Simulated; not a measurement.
# I8H, r2SCAN: a self-consistent calculation at fixed positions

Program: an electronic-structure code (development build), plane waves with its own PAW datasets. The cell is a crystal's, with a point defect. It was generated, and needn't be a real material.

## Input

Lengths are in Å, energies in eV and positions fractional. Keys for the starting density, mixing and convergence are left out.

```yaml
crystal:
  lattice:
    - [-3.680032, 0.035442, 7.29341]
    - [0.002866, -9.911783, -0.046858]
    - [3.673253, 0.010395, 2.427707]
  atoms:
    - { symbol: I, position: [0.081164, 0.88213, 0.090409] }
    - { symbol: I, position: [0.582584, 0.885708, 0.570906] }
    - { symbol: I, position: [0.332582, 0.617266, 0.323048] }
    - { symbol: I, position: [0.823704, 0.619595, 0.833769] }
    - { symbol: I, position: [0.423853, 0.108171, 0.427232] }
    - { symbol: I, position: [0.927993, 0.107907, 0.933104] }
    - { symbol: I, position: [0.177596, 0.390265, 0.177911] }
    - { symbol: I, position: [0.6726, 0.389129, 0.68018] }
    - { symbol: H, position: [0.830262, 0.415255, 0.157517] }
kpoints:
  mp_grid: { grid: [3, 2, 4], shift: [0.5, 0.5, 0.5] }
magnetization:
  spin_polarized: false
scf:
  occupations: { method: fermi_dirac }
  lower_state_search: "off"
hamiltonian:
  pseudopotentials: { kind: paw }
  xc: r2scan
total_charge: -1
basis:
  ecutwfc: 500
```

## Result

- Free energy: -60231.6760 eV per cell, -6692.4084 eV per atom (its zero depends on the PAW datasets)
- Energy extrapolated to zero smearing: -60231.5742 eV per cell
- Valence electrons: 138
- k-points at the start of the run: 12
- Spin: not polarised

Electrons near each atom are the smooth valence density's integral over a sphere (radii in Å: I 1.40, H 0.66). The spheres may overlap, only waves up to 11 Å⁻¹ are summed, and the values aren't ionic charges.

| Atom | Electrons |
|---|---|
| I 1 | 15.06 |
| I 2 | 15.07 |
| I 3 | 15.06 |
| I 4 | 15.05 |
| I 5 | 15.08 |
| I 6 | 15.06 |
| I 7 | 15.05 |
| I 8 | 15.04 |
| H 9 | 0.49 |

Long-wave Fourier components of the smooth valence density, as its integral over the cell times exp(-iG·r), in electrons:

| h k l | d, Å | Re | Im |
|---|---|---|---|
| 0 1 0 | 9.912 | -0.19 | 1.97 |
| 1 0 0 | 8.114 | -0.50 | 0.77 |
| 1 -1 0 | 6.304 | 0.75 | -0.49 |
| 1 1 0 | 6.253 | 0.26 | -0.85 |
| 0 2 0 | 4.956 | 16.6 | 0.79 |
| 0 0 1 | 4.373 | 0.80 | -2.83 |
| 1 -2 0 | 4.245 | 0.04 | -0.50 |
| 1 2 0 | 4.214 | -0.90 | 0.66 |
| 2 0 0 | 4.057 | -1.13 | -0.13 |
| 1 0 1 | 4.051 | 0.26 | -0.59 |
| 0 1 -1 | 4.006 | -2.17 | 0.14 |
| 0 1 1 | 3.995 | -0.92 | -0.39 |
| 2 -1 0 | 3.765 | 40.6 | -0.11 |
| 1 -1 1 | 3.760 | 40.9 | 0.40 |

This state isn't known to be the ground state.
